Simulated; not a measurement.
# VNaO3, PBE: a self-consistent calculation at fixed positions

Program: an electronic-structure code (development build), plane waves with its own PAW datasets. The cell is a known structure type with other elements put in, at an estimated volume. It was generated, and needn't be a real material.

## Input

Lengths are in Å, energies in eV and positions fractional. Keys for the starting density, mixing and convergence are left out.

```yaml
crystal:
  lattice:
    - [3.832669, 0.0, 0.0]
    - [0.0, 3.832669, 0.0]
    - [0.0, 0.0, 3.832669]
  atoms:
    - { symbol: V, position: [0.5, 0.5, 0.5] }
    - { symbol: Na, position: [0.0, 0.0, 0.0] }
    - { symbol: O, position: [0.5, 0.5, 0.0] }
    - { symbol: O, position: [0.0, 0.5, 0.5] }
    - { symbol: O, position: [0.5, 0.0, 0.5] }
kpoints:
  mp_grid: { grid: [5, 5, 5], shift: [0.0, 0.0, 0.0] }
magnetization:
  spin_polarized: false
scf:
  occupations: { method: fermi_dirac, width: 0.1095 }
  lower_state_search: "off"
hamiltonian:
  pseudopotentials: { kind: paw }
  xc: pbe
basis:
  ecutwfc: 420
```

## Result

- Free energy: -6104.2583 eV per cell, -1220.8517 eV per atom (its zero depends on the PAW datasets)
- Energy extrapolated to zero smearing: -6104.2328 eV per cell
- Valence electrons: 40
- k-points at the start of the run: 10
- Spin: not polarised

Electrons near each atom are the smooth valence density's integral over a sphere (radii in Å: V 1.40, Na 1.40, O 0.95). The spheres may overlap, only waves up to 11 Å⁻¹ are summed, and the values aren't ionic charges.

| Atom | Electrons |
|---|---|
| V 1 | 13.37 |
| Na 2 | 8.24 |
| O 3 | 5.65 |
| O 4 | 5.65 |
| O 5 | 5.65 |

Long-wave Fourier components of the smooth valence density, as the integral over the cell of the density times exp(-iG·r), in electrons:

| h k l | d, Å | Re | Im |
|---|---|---|---|
| 0 0 1 | 3.833 | -7.20 | 0.00 |
| 0 1 0 | 3.833 | -7.20 | 0.00 |
| 1 0 0 | 3.833 | -7.20 | 0.00 |
| 0 1 1 | 2.710 | 9.69 | 0.00 |
| 0 1 -1 | 2.710 | 9.69 | 0.00 |
| 1 0 1 | 2.710 | 9.69 | 0.00 |
| 1 0 -1 | 2.710 | 9.69 | 0.00 |
| 1 1 0 | 2.710 | 9.69 | 0.00 |
| 1 -1 0 | 2.710 | 9.69 | 0.00 |
| 1 1 1 | 2.213 | 9.69 | 0.00 |
| 1 1 -1 | 2.213 | 9.69 | 0.00 |
| 1 -1 1 | 2.213 | 9.69 | 0.00 |
| 1 -1 -1 | 2.213 | 9.69 | 0.00 |
| 0 0 2 | 1.916 | 18.9 | 0.00 |

This state isn't known to be the ground state.
